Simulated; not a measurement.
# Os4B8, a composed functional: a self-consistent calculation at fixed positions

Program: an electronic-structure code (development build), plane waves with its own PAW datasets. The cell is a slab in vacuum. It was generated, and needn't be a real material.

## Input

Lengths are in Å, energies in eV and positions fractional. Keys for the starting density, mixing and convergence are left out.

```yaml
crystal:
  lattice:
    - [2.917445, 0.0, 0.0]
    - [0.066942, 4.182582, 0.0]
    - [0.0, 0.0, 21.823636]
  atoms:
    - { symbol: Os, position: [0.256148, 0.209921, 0.012003] }
    - { symbol: Os, position: [0.294961, 0.13758, 0.242893] }
    - { symbol: Os, position: [0.75424, 0.844729, 0.132734] }
    - { symbol: Os, position: [0.782546, 0.859545, 0.342132] }
    - { symbol: B, position: [0.266916, 0.614019, 0.1937] }
    - { symbol: B, position: [0.265523, 0.597129, 0.405788] }
    - { symbol: B, position: [0.247613, 0.629354, 0.064218] }
    - { symbol: B, position: [0.231182, 0.592881, 0.271146] }
    - { symbol: B, position: [0.736153, 0.352625, 0.086269] }
    - { symbol: B, position: [0.734015, 0.357346, 0.298313] }
    - { symbol: B, position: [0.750502, 0.344893, 0.165127] }
    - { symbol: B, position: [0.728502, 0.362971, 0.381443] }
kpoints:
  mp_grid: { grid: [6, 4, 1], shift: [0.0, 0.5, 0.0] }
magnetization:
  spin_polarized: false
scf:
  occupations: { method: fermi_dirac }
  lower_state_search: "off"
hamiltonian:
  pseudopotentials: { kind: paw }
  xc: { exchange: r2scan, correlation: pbe }
basis:
  ecutwfc: 500
```

## Result

- Free energy: -46829.1484 eV per cell, -3902.4290 eV per atom (its zero depends on the PAW datasets)
- Energy extrapolated to zero smearing: -46829.0811 eV per cell
- Valence electrons: 88
- k-points at the start of the run: 12
- Spin: not polarised

Electrons near each atom are the smooth valence density's integral over a sphere (radii in Å: Os 1.40, B 1.15). The spheres may overlap, only waves up to 11 Å⁻¹ are summed, and the values aren't ionic charges.

| Atom | Electrons |
|---|---|
| Os 1 | 14.69 |
| Os 2 | 15.41 |
| Os 3 | 15.25 |
| Os 4 | 15.07 |
| B 5 | 3.36 |
| B 6 | 2.74 |
| B 7 | 2.98 |
| B 8 | 3.47 |
| B 9 | 3.23 |
| B 10 | 3.54 |
| B 11 | 3.26 |
| B 12 | 3.04 |

Long-wave Fourier components of the smooth valence density, as the integral over the cell of the density times exp(-iG·r), in electrons:

| h k l | d, Å | Re | Im |
|---|---|---|---|
| 0 0 1 | 21.824 | 20.3 | -59.3 |
| 0 0 2 | 10.912 | -11.7 | -5.89 |
| 0 0 3 | 7.274 | 15.9 | -4.45 |
| 0 0 4 | 5.456 | 0.21 | -10.2 |
| 0 0 5 | 4.365 | 5.39 | 4.28 |
| 0 1 0 | 4.183 | 13.5 | -2.96 |
| 0 1 1 | 4.108 | 6.54 | -20.7 |
| 0 1 -1 | 4.108 | -0.83 | 0.93 |
| 0 1 2 | 3.905 | -7.01 | -6.98 |
| 0 1 -2 | 3.905 | -5.13 | -5.42 |
| 0 0 6 | 3.637 | 9.33 | -2.77 |
| 0 1 3 | 3.626 | 14.1 | -5.16 |
| 0 1 -3 | 3.626 | -8.56 | -11.5 |
| 0 1 4 | 3.319 | 1.67 | -30.5 |

This state isn't known to be the ground state.
